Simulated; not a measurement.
# KBe2P2, PBE: a self-consistent calculation at fixed positions

Program: an electronic-structure code (development build), plane waves with its own PAW datasets. The cell is a known structure type with other elements put in, at an estimated volume. It was generated, and needn't be a real material.

## Input

Lengths are in Å, energies in eV and positions fractional. Keys for the starting density, mixing and convergence are left out.

```yaml
crystal:
  lattice:
    - [0.0, 3.724994, 0.0]
    - [3.724994, 0.0, 0.0]
    - [1.862497, 1.862497, -6.227186]
  atoms:
    - { symbol: K, position: [0.0, 0.0, 0.0] }
    - { symbol: Be, position: [0.75, 0.25, 0.5] }
    - { symbol: Be, position: [0.25, 0.75, 0.5] }
    - { symbol: P, position: [0.36, 0.36, 0.28] }
    - { symbol: P, position: [0.64, 0.64, 0.72] }
kpoints:
  mp_grid: { grid: [5, 5, 3], shift: [0.5, 0.5, 0.0] }
magnetization:
  spin_polarized: false
scf:
  occupations: { method: fermi_dirac }
  lower_state_search: "off"
hamiltonian:
  pseudopotentials: { kind: paw }
  xc: pbe
basis:
  ecutwfc: 420
```

## Result

- Free energy: -3236.0608 eV per cell, -647.2122 eV per atom (its zero depends on the PAW datasets)
- Energy extrapolated to zero smearing: -3236.0131 eV per cell
- Valence electrons: 23
- k-points at the start of the run: 24
- Spin: not polarised

Electrons near each atom are the smooth valence density's integral over a sphere (radii in Å: K 1.40, Be 1.31, P 1.39). The spheres may overlap, only waves up to 11 Å⁻¹ are summed, and the values aren't ionic charges.

| Atom | Electrons |
|---|---|
| K 1 | 7.92 |
| Be 2 | 1.93 |
| Be 3 | 1.93 |
| P 4 | 4.51 |
| P 5 | 4.51 |

Long-wave Fourier components of the smooth valence density, as its integral over the cell times exp(-iG·r), in electrons:

| h k l | d, Å | Re | Im |
|---|---|---|---|
| 0 0 1 | 6.227 | 3.11 | 0.00 |
| 0 1 0 | 3.569 | 2.63 | 0.00 |
| 0 1 1 | 3.569 | 2.63 | 0.00 |
| 1 0 0 | 3.569 | 2.63 | 0.00 |
| 1 0 1 | 3.569 | 2.63 | 0.00 |
| 0 0 2 | 3.114 | 2.76 | 0.00 |
| 0 1 2 | 2.772 | 7.26 | 0.00 |
| 0 1 -1 | 2.772 | 7.26 | 0.00 |
| 1 0 2 | 2.772 | 7.26 | 0.00 |
| 1 0 -1 | 2.772 | 7.26 | 0.00 |
| 1 1 1 | 2.634 | 6.29 | 0.00 |
| 1 -1 0 | 2.634 | 6.29 | 0.00 |
| 1 1 0 | 2.426 | 4.13 | 0.00 |
| 1 1 2 | 2.426 | 4.13 | 0.00 |

This state isn't known to be the ground state.
